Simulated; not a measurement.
# SeTh, PBE: a self-consistent calculation at fixed positions

Program: an electronic-structure code (development build), plane waves with its own PAW datasets. The cell matches entry 1536157 of the Crystallography Open Database, at 1.038 times its volume per atom.

## Input

Lengths are in Å, energies in eV and positions fractional. Keys for the starting density, mixing and convergence are left out.

```yaml
crystal:
  lattice:
    - [0.0, 2.968407, 2.968407]
    - [2.968407, 0.0, 2.968407]
    - [2.968407, 2.968407, 0.0]
  atoms:
    - { symbol: Se, position: [0.5, 0.5, 0.5] }
    - { symbol: Th, position: [0.0, 0.0, 0.0] }
kpoints:
  mp_grid: { grid: [5, 5, 5], shift: [0.0, 0.0, 0.0] }
magnetization:
  spin_polarized: false
scf:
  occupations: { method: fermi_dirac }
  lower_state_search: "off"
hamiltonian:
  pseudopotentials: { kind: paw }
  xc: pbe
basis:
  ecutwfc: 420
```

## Result

- Free energy: -18705.8201 eV per cell, -9352.9101 eV per atom (its zero depends on the PAW datasets)
- Energy extrapolated to zero smearing: -18705.7853 eV per cell
- Valence electrons: 28
- k-points at the start of the run: 10
- Spin: not polarised

Electrons near each atom are the smooth valence density's integral over a sphere (radii in Å: Se 1.40, Th 1.40). The spheres may overlap, only waves up to 11 Å⁻¹ are summed, and the values aren't ionic charges.

| Atom | Electrons |
|---|---|
| Se 1 | 15.35 |
| Th 2 | 8.60 |

Long-wave Fourier components of the smooth valence density, as its integral over the cell times exp(-iG·r), in electrons:

| h k l | d, Å | Re | Im |
|---|---|---|---|
| 0 0 1 | 3.428 | -6.92 | 0.00 |
| 0 1 0 | 3.428 | -6.92 | 0.00 |
| 1 0 0 | 3.428 | -6.92 | 0.00 |
| 1 1 1 | 3.428 | -6.92 | 0.00 |
| 0 1 1 | 2.968 | 14.5 | 0.00 |
| 1 0 1 | 2.968 | 14.5 | 0.00 |
| 1 1 0 | 2.968 | 14.5 | 0.00 |
| 0 1 -1 | 2.099 | 9.51 | 0.00 |
| 1 0 -1 | 2.099 | 9.51 | 0.00 |
| 1 1 2 | 2.099 | 9.51 | 0.00 |
| 1 2 1 | 2.099 | 9.51 | 0.00 |
| 1 -1 0 | 2.099 | 9.51 | 0.00 |
| 2 1 1 | 2.099 | 9.51 | 0.00 |
| 0 1 2 | 1.790 | -6.38 | 0.00 |

This state isn't known to be the ground state.
